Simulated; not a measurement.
# TiP, PBE +U: a self-consistent calculation at fixed positions

Program: an electronic-structure code (development build), plane waves with its own PAW datasets. The cell is a known structure type with other elements put in, at an estimated volume. It was generated, and needn't be a real material.

## Input

Lengths are in Å, energies in eV and positions fractional. Keys for the starting density, mixing and convergence are left out.

```yaml
crystal:
  lattice:
    - [0.0, 2.56931774, 2.56931774]
    - [2.56931774, 0.0, 2.56931774]
    - [2.56931774, 2.56931774, 0.0]
  symmetry: { detect: false, time_reversal: true }
  atoms:
    - { symbol: Ti, position: [0.0, 0.0, 0.0], spin: 1.0 }
    - { symbol: P, position: [0.5, 0.5, 0.5] }
kpoints:
  mp_grid: { grid: [6, 6, 6], shift: [0.0, 0.0, 0.0] }
magnetization:
  spin_polarized: true
scf:
  occupations: { method: fermi_dirac, width: 0.0287 }
hamiltonian:
  pseudopotentials: { kind: paw }
  xc: pbe
  hubbard:
    projectors: all-electron-ortho-atomic
    sites: [{ species: Ti, l: d, u_eff: 5.73 }]
basis:
  ecutwfc: 420
```

## Result

- Free energy: -3252.8085 eV per cell, -1626.4043 eV per atom (its zero depends on the PAW datasets)
- Energy extrapolated to zero smearing: -3252.8085 eV per cell
- Valence electrons: 17
- k-points at the start of the run: 112
- Spin: collinear
- Total spin moment of the cell: about 1.0 μB

Electrons near each atom are the smooth valence density's integral over a sphere (radii in Å: Ti 1.40, P 1.39). The spheres may overlap, only waves up to 11 Å⁻¹ are summed, and the values aren't ionic charges. The spin moments are the program's own, from other spheres that don't overlap.

| Atom | Electrons | Spin moment, μB |
|---|---|---|
| Ti 1 | 10.81 | 0.94 |
| P 2 | 4.85 | -0.09 |

Eigenvalues of the Hubbard occupation matrices (spin up; spin down):

- Ti 1 3d: 0.08 0.10 0.30 0.41 0.98; 0.05 0.07 0.07 0.26 0.26

Long-wave Fourier components of the smooth valence density, as the integral over the cell of the density times exp(-iG·r), in electrons:

| h k l | d, Å | Re | Im |
|---|---|---|---|
| 0 0 1 | 2.967 | 5.29 | 0.00 |
| 0 1 0 | 2.967 | 5.29 | 0.00 |
| 1 0 0 | 2.967 | 5.37 | 0.00 |
| 1 1 1 | 2.967 | 5.37 | 0.00 |
| 0 1 1 | 2.569 | 7.48 | 0.00 |
| 1 0 1 | 2.569 | 7.59 | 0.00 |
| 1 1 0 | 2.569 | 7.59 | 0.00 |
| 1 2 1 | 1.817 | 4.30 | 0.00 |
| 2 1 1 | 1.817 | 4.49 | 0.00 |
| 0 1 -1 | 1.817 | 4.11 | 0.00 |
| 1 0 -1 | 1.817 | 4.30 | 0.00 |
| 1 1 2 | 1.817 | 4.30 | 0.00 |
| 1 -1 0 | 1.817 | 4.30 | 0.00 |
| 0 1 2 | 1.549 | 3.42 | 0.00 |

This state isn't known to be the ground state.
